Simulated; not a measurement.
# NiGa, PBE: a self-consistent calculation at fixed positions

Program: an electronic-structure code (development build), plane waves with its own PAW datasets. The cell matches entry 1523760 of the Crystallography Open Database, at 1.039 times its volume per atom.

## Input

Lengths are in Å, energies in eV and positions fractional. Keys for the starting density, mixing and convergence are left out.

```yaml
crystal:
  lattice:
    - [2.923255, 0.0, 0.0]
    - [0.0, 2.923255, 0.0]
    - [0.0, 0.0, 2.923255]
  atoms:
    - { symbol: Ni, position: [0.5, 0.5, 0.5] }
    - { symbol: Ga, position: [0.0, 0.0, 0.0] }
kpoints:
  mp_grid: { grid: [6, 6, 6], shift: [0.0, 0.0, 0.0] }
magnetization:
  spin_polarized: false
scf:
  occupations: { method: fermi_dirac }
  lower_state_search: "off"
hamiltonian:
  pseudopotentials: { kind: paw }
  xc: pbe
basis:
  ecutwfc: 420
```

## Result

- Free energy: -9623.4465 eV per cell, -4811.7232 eV per atom (its zero depends on the PAW datasets)
- Energy extrapolated to zero smearing: -9623.4262 eV per cell
- Valence electrons: 31
- k-points at the start of the run: 20
- Spin: not polarised

Electrons near each atom are the smooth valence density's integral over a sphere (radii in Å: Ni 1.38, Ga 1.40). The spheres may overlap, only waves up to 11 Å⁻¹ are summed, and the values aren't ionic charges.

| Atom | Electrons |
|---|---|
| Ni 1 | 18.04 |
| Ga 2 | 12.53 |

Long-wave Fourier components of the smooth valence density, as its integral over the cell times exp(-iG·r), in electrons:

| h k l | d, Å | Re | Im |
|---|---|---|---|
| 0 0 1 | 2.923 | -4.53 | 0.00 |
| 0 1 0 | 2.923 | -4.53 | 0.00 |
| 1 0 0 | 2.923 | -4.53 | 0.00 |
| 0 1 1 | 2.067 | 17.8 | 0.00 |
| 0 1 -1 | 2.067 | 17.8 | 0.00 |
| 1 0 1 | 2.067 | 17.8 | 0.00 |
| 1 0 -1 | 2.067 | 17.8 | 0.00 |
| 1 1 0 | 2.067 | 17.8 | 0.00 |
| 1 -1 0 | 2.067 | 17.8 | 0.00 |
| 1 1 1 | 1.688 | -2.94 | 0.00 |
| 1 1 -1 | 1.688 | -2.94 | 0.00 |
| 1 -1 1 | 1.688 | -2.94 | 0.00 |
| 1 -1 -1 | 1.688 | -2.94 | 0.00 |
| 0 0 2 | 1.462 | 12.8 | 0.00 |

This state isn't known to be the ground state.
